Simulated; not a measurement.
# Co3Cl2O2H4Ge2Pr, a composed functional: a self-consistent calculation at fixed positions

Program: an electronic-structure code (development build), plane waves with its own PAW datasets. The cell is a stack of two films. It was generated, and needn't be a real material.

## Input

Lengths are in Å, energies in eV and positions fractional. Keys for the starting density, mixing and convergence are left out.

```yaml
crystal:
  lattice:
    - [3.873248, 0.032168, -0.006482]
    - [1.322658, 5.726314, -0.144292]
    - [-0.016414, -0.24756, 9.741695]
  atoms:
    - { symbol: Co, position: [0.525599, 0.822657, 0.070069] }
    - { symbol: Cl, position: [0.01019, 0.046981, 0.190689] }
    - { symbol: Cl, position: [0.191987, 0.469812, 0.468411] }
    - { symbol: O, position: [0.626873, 0.950851, 0.473327] }
    - { symbol: O, position: [0.564009, 0.552985, 0.191079] }
    - { symbol: H, position: [0.452406, 0.069752, 0.482389] }
    - { symbol: H, position: [0.785259, 0.977111, 0.38933] }
    - { symbol: H, position: [0.73976, 0.431716, 0.19259] }
    - { symbol: H, position: [0.382607, 0.548025, 0.270697] }
    - { symbol: Ge, position: [0.369237, 0.551807, 0.85876] }
    - { symbol: Ge, position: [0.559331, 0.126755, 0.969803] }
    - { symbol: Pr, position: [0.063335, 0.196936, 0.688996] }
    - { symbol: Co, position: [0.320246, 0.667524, 0.591726] }
    - { symbol: Co, position: [0.733588, 0.79475, 0.800996] }
kpoints:
  mp_grid: { grid: [5, 3, 2], shift: [0.0, 0.5, 0.0] }
magnetization:
  spin_polarized: false
scf:
  occupations: { method: methfessel_paxton, width: 0.1257 }
  lower_state_search: "off"
hamiltonian:
  pseudopotentials: { kind: paw }
  xc: { exchange: slater, correlation: pbe }
basis:
  ecutwfc: 420
```

## Result

- Free energy: -33348.0084 eV per cell, -2382.0006 eV per atom (its zero depends on the PAW datasets)
- Energy extrapolated to zero smearing: -33348.0089 eV per cell
- Valence electrons: 122
- k-points at the start of the run: 16
- Spin: not polarised

Electrons near each atom are the smooth valence density's integral over a sphere (radii in Å: Co 1.39, Cl 1.28, O 0.95, H 0.66, Ge 1.40, Pr 1.40). The spheres may overlap, only waves up to 11 Å⁻¹ are summed, and the values aren't ionic charges.

| Atom | Electrons |
|---|---|
| Co 1 | 16.72 |
| Cl 2 | 6.12 |
| Cl 3 | 6.77 |
| O 4 | 5.95 |
| O 5 | 6.00 |
| H 6 | 1.41 |
| H 7 | 0.80 |
| H 8 | 1.35 |
| H 9 | 0.82 |
| Ge 10 | 12.88 |
| Ge 11 | 13.00 |
| Pr 12 | 10.32 |
| Co 13 | 17.15 |
| Co 14 | 16.48 |

Long-wave Fourier components of the smooth valence density, as its integral over the cell times exp(-iG·r), in electrons:

| h k l | d, Å | Re | Im |
|---|---|---|---|
| 0 0 1 | 9.732 | 14.4 | 25.2 |
| 0 1 0 | 5.710 | 3.53 | 28.5 |
| 0 1 -1 | 5.036 | 20.7 | 9.12 |
| 0 0 2 | 4.866 | 7.33 | -9.28 |
| 0 1 1 | 4.820 | 3.87 | -3.87 |
| 0 1 -2 | 3.799 | 0.67 | 3.41 |
| 1 0 0 | 3.767 | -34.8 | -1.62 |
| 0 1 2 | 3.615 | 14.9 | -4.17 |
| 1 1 0 | 3.547 | -1.84 | 1.79 |
| 1 0 1 | 3.522 | -17.4 | 17.9 |
| 1 0 -1 | 3.503 | -26.0 | 16.6 |
| 1 1 -1 | 3.358 | -0.73 | -0.68 |
| 1 1 1 | 3.308 | -21.0 | -5.47 |
| 0 0 3 | 3.244 | -15.4 | -0.24 |

This state isn't known to be the ground state.
